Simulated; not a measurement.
# F2Ba2O2Ru, r2SCAN with spin-orbit coupling: a self-consistent calculation at fixed positions

Program: an electronic-structure code (development build), plane waves with its own PAW datasets. The cell is a known structure type with other elements put in, then strained and with its atoms displaced. It was generated, and needn't be a real material.

## Input

Lengths are in Å, energies in eV and positions fractional. Keys for the starting density, mixing and convergence are left out.

```yaml
crystal:
  lattice:
    - [-0.004078, 4.13218, -0.001894]
    - [4.133018, -0.004078, 0.002105]
    - [2.0609, 2.067264, -7.014436]
  atoms:
    - { symbol: F, position: [0.794862, 0.271522, 0.475562] }
    - { symbol: F, position: [0.247955, 0.748609, 0.4881] }
    - { symbol: Ba, position: [0.360212, 0.408149, 0.258754] }
    - { symbol: Ba, position: [0.63665, 0.647011, 0.734682] }
    - { symbol: O, position: [0.545371, 0.997542, 0.004082] }
    - { symbol: O, position: [0.000301, 0.506289, 0.004513] }
    - { symbol: Ru, position: [0.011775, 0.03924, 0.991278], spin: 2, spin_axis: [0.27126, 0.2721, -0.92325] }
kpoints:
  mp_grid: { grid: [5, 5, 3], shift: [0.5, 0.5, 0.0] }
magnetization:
  noncollinear: true
  spin_orbit: true
scf:
  occupations: { method: gaussian, width: 0.0267 }
hamiltonian:
  pseudopotentials: { kind: paw_fr }
  xc: r2scan
basis:
  ecutwfc: 500
```

## Result

- Free energy: -20550.7197 eV per cell, -2935.8171 eV per atom (its zero depends on the PAW datasets)
- Energy extrapolated to zero smearing: -20550.7195 eV per cell
- Valence electrons: 62
- k-points at the start of the run: 75
- Spin: spinor wavefunctions
- Total spin moment of the cell: about (0.5, 0.5, -1.8) μB

Electrons near each atom are the smooth valence density's integral over a sphere (radii in Å: F 0.96, Ba 1.40, O 0.95, Ru 1.40). The spheres may overlap, only waves up to 11 Å⁻¹ are summed, and the values aren't ionic charges. The spin moments are the program's own, under a smooth weight round each atom that overlaps its neighbours', so an atom can show some of a neighbour's spin and they needn't add up to the total.

| Atom | Electrons | Spin moment (x, y, z), μB |
|---|---|---|
| F 1 | 6.74 | 0.00, 0.00, 0.00 |
| F 2 | 6.74 | 0.00, 0.00, 0.00 |
| Ba 3 | 7.45 | 0.00, 0.00, 0.00 |
| Ba 4 | 7.38 | 0.00, 0.00, 0.00 |
| O 5 | 5.72 | 0.09, 0.09, -0.31 |
| O 6 | 5.71 | 0.09, 0.09, -0.31 |
| Ru 7 | 15.27 | 0.36, 0.36, -1.24 |

Long-wave Fourier components of the smooth valence density, as its integral over the cell times exp(-iG·r), in electrons:

| h k l | d, Å | Re | Im |
|---|---|---|---|
| 0 0 1 | 7.014 | 11.1 | -1.13 |
| 0 1 0 | 3.966 | 2.96 | -1.26 |
| 1 0 1 | 3.965 | 3.22 | 1.05 |
| 0 1 1 | 3.963 | 5.49 | -0.90 |
| 1 0 0 | 3.963 | 7.00 | 0.23 |
| 0 0 2 | 3.507 | 23.2 | 3.02 |
| 0 1 -1 | 3.098 | 15.8 | -3.97 |
| 1 0 2 | 3.098 | 16.3 | 2.00 |
| 0 1 2 | 3.095 | 15.8 | -1.78 |
| 1 0 -1 | 3.095 | 13.7 | 0.44 |
| 1 -1 0 | 2.925 | -3.82 | 4.77 |
| 1 1 1 | 2.919 | -3.77 | -0.94 |
| 1 -1 1 | 2.701 | 11.0 | 3.79 |
| 1 -1 -1 | 2.698 | 9.66 | -0.17 |

This state isn't known to be the ground state.
